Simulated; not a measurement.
# Ca2Ti2Si2O10, PBEsol: a self-consistent calculation at fixed positions

Program: an electronic-structure code (development build), plane waves with its own PAW datasets. The cell matches entry 9001325 of the Crystallography Open Database, at 1.023 times its volume per atom.

## Input

Lengths are in Å, energies in eV and positions fractional. Keys for the starting density, mixing and convergence are left out.

```yaml
crystal:
  lattice:
    - [3.30220324, 4.38748639, 0.0]
    - [3.30220324, -4.38748639, 0.0]
    - [2.88938249, 0.0, -6.51105398]
  atoms:
    - { symbol: Ca, position: [0.1675, 0.8325, 0.25] }
    - { symbol: Ca, position: [0.8325, 0.1675, 0.75] }
    - { symbol: Ti, position: [0.5, 0.5, 0.0], spin: 1.0 }
    - { symbol: Ti, position: [0.5, 0.5, 0.5], spin: 1.0 }
    - { symbol: Si, position: [0.183, 0.817, 0.75] }
    - { symbol: Si, position: [0.817, 0.183, 0.25] }
    - { symbol: O, position: [0.5719, 0.4281, 0.75] }
    - { symbol: O, position: [0.4281, 0.5719, 0.25] }
    - { symbol: O, position: [0.252, 0.119, 0.5896] }
    - { symbol: O, position: [0.881, 0.748, 0.9104] }
    - { symbol: O, position: [0.748, 0.881, 0.4104] }
    - { symbol: O, position: [0.119, 0.252, 0.0896] }
    - { symbol: O, position: [0.3924, 0.813, 0.8814] }
    - { symbol: O, position: [0.187, 0.6076, 0.6186] }
    - { symbol: O, position: [0.6076, 0.187, 0.1186] }
    - { symbol: O, position: [0.813, 0.3924, 0.3814] }
kpoints:
  mp_grid: { grid: [4, 4, 3], shift: [0.0, 0.0, 0.0] }
magnetization:
  spin_polarized: true
scf:
  occupations: { method: fermi_dirac }
hamiltonian:
  pseudopotentials: { kind: paw }
  xc: pbesol
basis:
  ecutwfc: 420
```

## Result

- Free energy: -15411.1109 eV per cell, -963.1944 eV per atom (its zero depends on the PAW datasets)
- Energy extrapolated to zero smearing: -15411.1109 eV per cell
- Valence electrons: 112
- k-points at the start of the run: 17
- Spin: collinear, with every site's spin moment under 0.01 μB

Electrons near each atom are the smooth valence density's integral over a sphere (radii in Å: Ca 1.40, Ti 1.40, Si 1.40, O 0.95). The spheres may overlap, only waves up to 11 Å⁻¹ are summed, and the values aren't ionic charges.

| Atom | Electrons |
|---|---|
| Ca 1 | 8.52 |
| Ca 2 | 8.52 |
| Ti 3 | 11.88 |
| Ti 4 | 11.88 |
| Si 5 | 6.90 |
| Si 6 | 6.90 |
| O 7 | 5.74 |
| O 8 | 5.74 |
| O 9 | 5.81 |
| O 10 | 5.81 |
| O 11 | 5.81 |
| O 12 | 5.81 |
| O 13 | 5.82 |
| O 14 | 5.82 |
| O 15 | 5.82 |
| O 16 | 5.82 |

Long-wave Fourier components of the smooth valence density, as its integral over the cell times exp(-iG·r), in electrons:

| h k l | d, Å | Re | Im |
|---|---|---|---|
| 1 0 0 | 4.973 | -15.9 | 0.00 |
| 0 1 0 | 4.973 | -15.9 | 0.00 |
| 1 0 1 | 4.801 | -3.06 | 0.00 |
| 0 1 1 | 4.801 | 3.06 | 0.00 |
| 1 -1 0 | 4.388 | 10.3 | 0.00 |
| 1 -1 -1 | 3.639 | -0.36 | 0.00 |
| 1 -1 1 | 3.639 | 0.36 | 0.00 |
| 1 0 -1 | 3.437 | -1.39 | 0.00 |
| 0 1 -1 | 3.437 | 1.39 | 0.00 |
| 1 0 2 | 3.270 | -28.0 | 0.00 |
| 0 1 2 | 3.270 | -28.0 | 0.00 |
| 0 0 2 | 3.256 | 0.89 | 0.00 |
| 1 1 0 | 3.018 | 29.0 | 0.00 |
| 1 1 2 | 2.868 | -7.05 | 0.00 |

This state isn't known to be the ground state.
